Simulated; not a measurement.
# Pt4La4In4, PBE with spin-orbit coupling: a self-consistent calculation at fixed positions

Program: an electronic-structure code (development build), plane waves with its own PAW datasets. The cell is a known structure type with other elements put in, then strained and with its atoms displaced. It was generated, and needn't be a real material.

## Input

Lengths are in Å, energies in eV and positions fractional. Keys for the starting density, mixing and convergence are left out.

```yaml
crystal:
  lattice:
    - [7.662104, 0.032006, 0.079396]
    - [0.019732, 4.521638, -0.00749]
    - [0.084544, -0.012936, 7.629908]
  atoms:
    - { symbol: Pt, position: [0.693258, 0.267562, 0.583487] }
    - { symbol: Pt, position: [0.796682, 0.73506, 0.085825] }
    - { symbol: Pt, position: [0.211088, 0.277669, 0.901947] }
    - { symbol: Pt, position: [0.311443, 0.742708, 0.414576] }
    - { symbol: La, position: [0.487182, 0.282939, 0.177492] }
    - { symbol: La, position: [0.961524, 0.728254, 0.695447] }
    - { symbol: La, position: [0.008532, 0.231201, 0.300479] }
    - { symbol: La, position: [0.504364, 0.742654, 0.82165] }
    - { symbol: In, position: [0.793873, 0.249634, 0.906878] }
    - { symbol: In, position: [0.697289, 0.767163, 0.41734] }
    - { symbol: In, position: [0.322637, 0.208618, 0.590757] }
    - { symbol: In, position: [0.185444, 0.736491, 0.058607] }
kpoints:
  mp_grid: { grid: [3, 4, 3], shift: [0.0, 0.5, 0.0] }
magnetization:
  noncollinear: true
  spin_orbit: true
scf:
  occupations: { method: fermi_dirac }
hamiltonian:
  pseudopotentials: { kind: paw_fr }
  xc: pbe
basis:
  ecutwfc: 420
```

## Result

- Free energy: -97658.6133 eV per cell, -8138.2178 eV per atom (its zero depends on the PAW datasets)
- Energy extrapolated to zero smearing: -97658.4603 eV per cell
- Valence electrons: 168
- k-points at the start of the run: 18
- Spin: spinor wavefunctions, with every site's spin moment under 0.01 μB

Electrons near each atom are the smooth valence density's integral over a sphere (radii in Å: Pt 1.40, La 1.40, In 1.40). The spheres may overlap, only waves up to 11 Å⁻¹ are summed, and the values aren't ionic charges.

| Atom | Electrons |
|---|---|
| Pt 1 | 17.16 |
| Pt 2 | 17.12 |
| Pt 3 | 17.22 |
| Pt 4 | 17.03 |
| La 5 | 8.31 |
| La 6 | 8.32 |
| La 7 | 8.24 |
| La 8 | 8.36 |
| In 9 | 11.87 |
| In 10 | 11.85 |
| In 11 | 11.85 |
| In 12 | 11.89 |

Long-wave Fourier components of the smooth valence density, as its integral over the cell times exp(-iG·r), in electrons:

| h k l | d, Å | Re | Im |
|---|---|---|---|
| 1 0 0 | 7.660 | -4.67 | 2.28 |
| 0 0 1 | 7.629 | 1.93 | 3.63 |
| 1 0 1 | 5.464 | 17.9 | -2.68 |
| 1 0 -1 | 5.348 | 18.4 | -0.84 |
| 0 1 0 | 4.521 | -5.10 | 0.65 |
| 1 1 0 | 3.909 | -2.78 | 1.67 |
| 0 1 -1 | 3.896 | -29.5 | 1.60 |
| 0 1 1 | 3.884 | 18.9 | 0.36 |
| 1 -1 0 | 3.879 | 1.86 | -2.38 |
| 2 0 0 | 3.830 | -46.8 | 4.14 |
| 0 0 2 | 3.814 | 25.9 | 2.56 |
| 1 1 1 | 3.490 | -12.9 | 2.43 |
| 1 -1 1 | 3.477 | 15.2 | -0.70 |
| 1 1 -1 | 3.467 | -10.6 | 6.35 |

This state isn't known to be the ground state.
